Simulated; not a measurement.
# Cr2Cl4InHg, r2SCAN: a self-consistent calculation at fixed positions

Program: an electronic-structure code (development build), plane waves with its own PAW datasets. The cell is a stack of two films. It was generated, and needn't be a real material.

## Input

Lengths are in Å, energies in eV and positions fractional. Keys for the starting density, mixing and convergence are left out.

```yaml
crystal:
  lattice:
    - [5.459157, 0.076083, -0.067963]
    - [0.0499, 3.516966, -0.014154]
    - [-0.126884, -0.04029, 10.1554]
  atoms:
    - { symbol: Cr, position: [0.812425, 0.078844, 0.411463], spin: 3.0 }
    - { symbol: Cr, position: [0.321463, 0.576918, 0.05757], spin: 3.0 }
    - { symbol: Cl, position: [0.101568, 0.057992, 0.66476] }
    - { symbol: Cl, position: [0.549677, 0.075965, 0.149402] }
    - { symbol: Cl, position: [0.042213, 0.576094, 0.31358] }
    - { symbol: Cl, position: [0.594147, 0.564615, 0.512057] }
    - { symbol: In, position: [0.080568, 0.194603, 0.860248] }
    - { symbol: Hg, position: [0.577945, 0.714071, 0.851812] }
kpoints:
  mp_grid: { grid: [4, 5, 2], shift: [0.0, 0.0, 0.5] }
magnetization:
  spin_polarized: true
scf:
  occupations: { method: fermi_dirac }
hamiltonian:
  pseudopotentials: { kind: paw }
  xc: r2scan
basis:
  ecutwfc: 500
```

## Result

- Free energy: -30544.7490 eV per cell, -3818.0936 eV per atom (its zero depends on the PAW datasets)
- Energy extrapolated to zero smearing: -30544.7182 eV per cell
- Valence electrons: 89
- k-points at the start of the run: 20
- Spin: collinear
- Total spin moment of the cell: about 8.2 μB

Electrons near each atom are the smooth valence density's integral over a sphere (radii in Å: Cr 1.40, Cl 1.28, In 1.40, Hg 1.40). The spheres may overlap, only waves up to 11 Å⁻¹ are summed, and the values aren't ionic charges. The spin moments are the program's own, from other spheres that don't overlap.

| Atom | Electrons | Spin moment, μB |
|---|---|---|
| Cr 1 | 13.07 | 3.36 |
| Cr 2 | 13.13 | 3.47 |
| Cl 3 | 6.48 | 0.00 |
| Cl 4 | 6.32 | 0.02 |
| Cl 5 | 6.28 | -0.01 |
| Cl 6 | 6.29 | -0.01 |
| In 7 | 11.80 | -0.01 |
| Hg 8 | 18.60 | 0.03 |

Long-wave Fourier components of the smooth valence density, as its integral over the cell times exp(-iG·r), in electrons:

| h k l | d, Å | Re | Im |
|---|---|---|---|
| 0 0 1 | 10.153 | 11.7 | 7.71 |
| 1 0 0 | 5.456 | -6.49 | 3.10 |
| 0 0 2 | 5.076 | 4.85 | 22.0 |
| 1 0 -1 | 4.857 | -16.4 | -14.7 |
| 1 0 1 | 4.757 | -12.1 | -19.8 |
| 1 0 -2 | 3.763 | 10.5 | -6.41 |
| 1 0 2 | 3.671 | -23.4 | 6.42 |
| 0 1 0 | 3.516 | -0.41 | 5.78 |
| 0 0 3 | 3.384 | -14.2 | -8.72 |
| 0 1 -1 | 3.330 | -6.19 | 7.10 |
| 0 1 1 | 3.315 | -14.6 | 10.1 |
| 1 1 0 | 2.994 | 9.00 | -9.06 |
| 1 -1 0 | 2.918 | 12.3 | 29.6 |
| 1 0 -3 | 2.908 | 13.3 | -12.2 |

This state isn't known to be the ground state.
